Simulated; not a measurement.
# CaI2, PBE: a self-consistent calculation at fixed positions

Program: an electronic-structure code (development build), plane waves with its own PAW datasets. The cell is disordered. It was generated, and needn't be a real material.

## Input

Lengths are in Å, energies in eV and positions fractional. Keys for the starting density, mixing and convergence are left out.

```yaml
crystal:
  lattice:
    - [4.409625, -1.688553, -0.924102]
    - [1.917877, 5.235156, -0.699542]
    - [-0.476788, 1.186178, 5.10985]
  atoms:
    - { symbol: Ca, position: [0.05439, 0.111285, 0.389118] }
    - { symbol: I, position: [0.666781, 0.510836, 0.647071] }
    - { symbol: I, position: [0.316649, 0.727865, 0.012071] }
kpoints:
  mp_grid: { grid: [4, 3, 4], shift: [0.0, 0.5, 0.0] }
magnetization:
  spin_polarized: false
scf:
  occupations: { method: fermi_dirac }
  lower_state_search: "off"
hamiltonian:
  pseudopotentials: { kind: paw }
  xc: pbe
basis:
  ecutwfc: 420
```

## Result

- Free energy: -16844.9692 eV per cell, -5614.9897 eV per atom (its zero depends on the PAW datasets)
- Energy extrapolated to zero smearing: -16844.9691 eV per cell
- Valence electrons: 44
- k-points at the start of the run: 26
- Spin: not polarised

Electrons near each atom are the smooth valence density's integral over a sphere (radii in Å: Ca 1.40, I 1.40). The spheres may overlap, only waves up to 11 Å⁻¹ are summed, and the values aren't ionic charges.

| Atom | Electrons |
|---|---|
| Ca 1 | 8.16 |
| I 2 | 15.09 |
| I 3 | 15.09 |

Long-wave Fourier components of the smooth valence density, as its integral over the cell times exp(-iG·r), in electrons:

| h k l | d, Å | Re | Im |
|---|---|---|---|
| 0 1 0 | 5.607 | -10.4 | 10.3 |
| 0 0 1 | 4.927 | -0.24 | 5.23 |
| 1 0 0 | 4.508 | -5.30 | -3.04 |
| 1 0 -1 | 4.119 | 4.88 | -7.67 |
| 0 1 1 | 3.828 | -0.42 | 2.07 |
| 0 1 -1 | 3.586 | 4.06 | 26.4 |
| 1 1 0 | 3.570 | 19.4 | -19.0 |
| 1 -1 0 | 3.459 | 2.35 | -1.42 |
| 1 -1 -1 | 3.361 | -26.5 | 7.75 |
| 1 1 -1 | 3.280 | 0.94 | 5.65 |
| 1 0 1 | 2.864 | -13.4 | -19.3 |
| 0 2 0 | 2.803 | 1.17 | -8.86 |
| 1 1 1 | 2.614 | 7.60 | 6.52 |
| 1 0 -2 | 2.573 | -9.14 | -19.4 |

This state isn't known to be the ground state.
